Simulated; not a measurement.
# Se4Cm2, BLYP: a self-consistent calculation at fixed positions

Program: an electronic-structure code (development build), plane waves with its own PAW datasets. The cell matches entry 9008340 of the Crystallography Open Database, at 1.046 times its volume per atom.

## Input

Lengths are in Å, energies in eV and positions fractional. Keys for the starting density, mixing and convergence are left out.

```yaml
crystal:
  lattice:
    - [4.158144, 0.0, 0.0]
    - [0.0, 4.158144, 0.0]
    - [0.0, 0.0, 8.495973]
  atoms:
    - { symbol: Se, position: [0.0, 0.0, 0.0] }
    - { symbol: Se, position: [0.5, 0.5, 0.0] }
    - { symbol: Se, position: [0.5, 0.0, 0.63] }
    - { symbol: Se, position: [0.0, 0.5, 0.37] }
    - { symbol: Cm, position: [0.5, 0.0, 0.27] }
    - { symbol: Cm, position: [0.0, 0.5, 0.73] }
kpoints:
  mp_grid: { grid: [4, 4, 2], shift: [0.0, 0.0, 0.5] }
magnetization:
  spin_polarized: false
scf:
  occupations: { method: gaussian, width: 0.0634 }
  lower_state_search: "off"
hamiltonian:
  pseudopotentials: { kind: paw }
  xc: blyp
basis:
  ecutwfc: 420
```

## Result

- Free energy: -54377.2664 eV per cell, -9062.8777 eV per atom (its zero depends on the PAW datasets)
- Energy extrapolated to zero smearing: -54377.2197 eV per cell
- Valence electrons: 100
- k-points at the start of the run: 6
- Spin: not polarised

Electrons near each atom are the smooth valence density's integral over a sphere (radii in Å: Se 1.40, Cm 1.40). The spheres may overlap, only waves up to 11 Å⁻¹ are summed, and the values aren't ionic charges.

| Atom | Electrons |
|---|---|
| Se 1 | 14.94 |
| Se 2 | 14.94 |
| Se 3 | 15.05 |
| Se 4 | 15.05 |
| Cm 5 | 15.43 |
| Cm 6 | 15.43 |

Long-wave Fourier components of the smooth valence density, as its integral over the cell times exp(-iG·r), in electrons:

| h k l | d, Å | Re | Im |
|---|---|---|---|
| 0 0 1 | 8.496 | 5.39 | 0.00 |
| 0 0 2 | 4.248 | -0.33 | 0.00 |
| 0 1 1 | 3.735 | 0.00 | -5.04 |
| 0 1 -1 | 3.735 | 0.00 | 5.04 |
| 1 0 1 | 3.735 | 0.00 | 5.04 |
| 1 0 -1 | 3.735 | 0.00 | -5.04 |
| 0 1 2 | 2.971 | 0.00 | -17.0 |
| 0 1 -2 | 2.971 | 0.00 | 17.0 |
| 1 0 2 | 2.971 | 0.00 | 17.0 |
| 1 0 -2 | 2.971 | 0.00 | -17.0 |
| 1 1 0 | 2.940 | -18.9 | 0.00 |
| 1 -1 0 | 2.940 | -18.9 | 0.00 |
| 0 0 3 | 2.832 | 43.6 | 0.00 |
| 1 1 1 | 2.779 | 37.1 | 0.00 |

A later search on this cell and these settings reached a state 4.6 meV per atom lower, so the state above isn't the ground state.
